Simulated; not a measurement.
# Mo2Rh6, PBE: a self-consistent calculation at fixed positions

Program: an electronic-structure code (development build), plane waves with its own PAW datasets. The cell is a crystal's, with a point defect. It was generated, and needn't be a real material.

## Input

Lengths are in Å, energies in eV and positions fractional. Keys for the starting density, mixing and convergence are left out.

```yaml
crystal:
  lattice:
    - [2.65578, 4.666611, -0.078538]
    - [-2.6866, 4.684405, -0.012905]
    - [-0.052328, -0.042092, 4.286761]
  atoms:
    - { symbol: Mo, position: [0.357895, 0.338939, 0.2474] }
    - { symbol: Rh, position: [0.680993, 0.68897, 0.740609] }
    - { symbol: Rh, position: [0.837795, 0.819049, 0.254168] }
    - { symbol: Rh, position: [0.183895, 0.655539, 0.752445] }
    - { symbol: Rh, position: [0.33732, 0.861252, 0.271975] }
    - { symbol: Mo, position: [0.153931, 0.173797, 0.738307] }
    - { symbol: Rh, position: [0.818719, 0.335621, 0.229726] }
    - { symbol: Rh, position: [0.673379, 0.159925, 0.756011] }
kpoints:
  mp_grid: { grid: [4, 4, 4], shift: [0.5, 0.5, 0.5] }
magnetization:
  spin_polarized: false
scf:
  occupations: { method: fermi_dirac }
  lower_state_search: "off"
hamiltonian:
  pseudopotentials: { kind: paw }
  xc: pbe
basis:
  ecutwfc: 420
```

## Result

- Free energy: -48329.5086 eV per cell, -6041.1886 eV per atom (its zero depends on the PAW datasets)
- Energy extrapolated to zero smearing: -48329.3759 eV per cell
- Valence electrons: 130
- k-points at the start of the run: 32
- Spin: not polarised

Electrons near each atom are the smooth valence density's integral over a sphere (radii in Å: Mo 1.40, Rh 1.40). The spheres may overlap, only waves up to 11 Å⁻¹ are summed, and the values aren't ionic charges.

| Atom | Electrons |
|---|---|
| Mo 1 | 13.07 |
| Rh 2 | 16.68 |
| Rh 3 | 16.66 |
| Rh 4 | 16.65 |
| Rh 5 | 16.69 |
| Mo 6 | 13.01 |
| Rh 7 | 16.71 |
| Rh 8 | 16.76 |

Long-wave Fourier components of the smooth valence density, as its integral over the cell times exp(-iG·r), in electrons:

| h k l | d, Å | Re | Im |
|---|---|---|---|
| 1 1 0 | 4.675 | 0.86 | 1.28 |
| 0 1 0 | 4.652 | 1.39 | 5.28 |
| 1 0 0 | 4.624 | -1.45 | 7.53 |
| 0 0 1 | 4.285 | -1.16 | 0.17 |
| 1 0 -1 | 3.193 | 0.27 | 2.72 |
| 1 1 -1 | 3.190 | 7.97 | 2.57 |
| 0 1 1 | 3.170 | -2.61 | -5.62 |
| 0 1 -1 | 3.134 | -1.00 | -0.50 |
| 1 1 1 | 3.128 | -5.01 | 0.84 |
| 1 0 1 | 3.095 | 1.63 | 1.92 |
| 1 2 0 | 2.700 | -1.39 | -10.6 |
| 2 1 0 | 2.684 | -0.81 | -3.65 |
| 1 -1 0 | 2.671 | -5.48 | -0.58 |
| 2 2 0 | 2.337 | -28.5 | 3.73 |

This state isn't known to be the ground state.
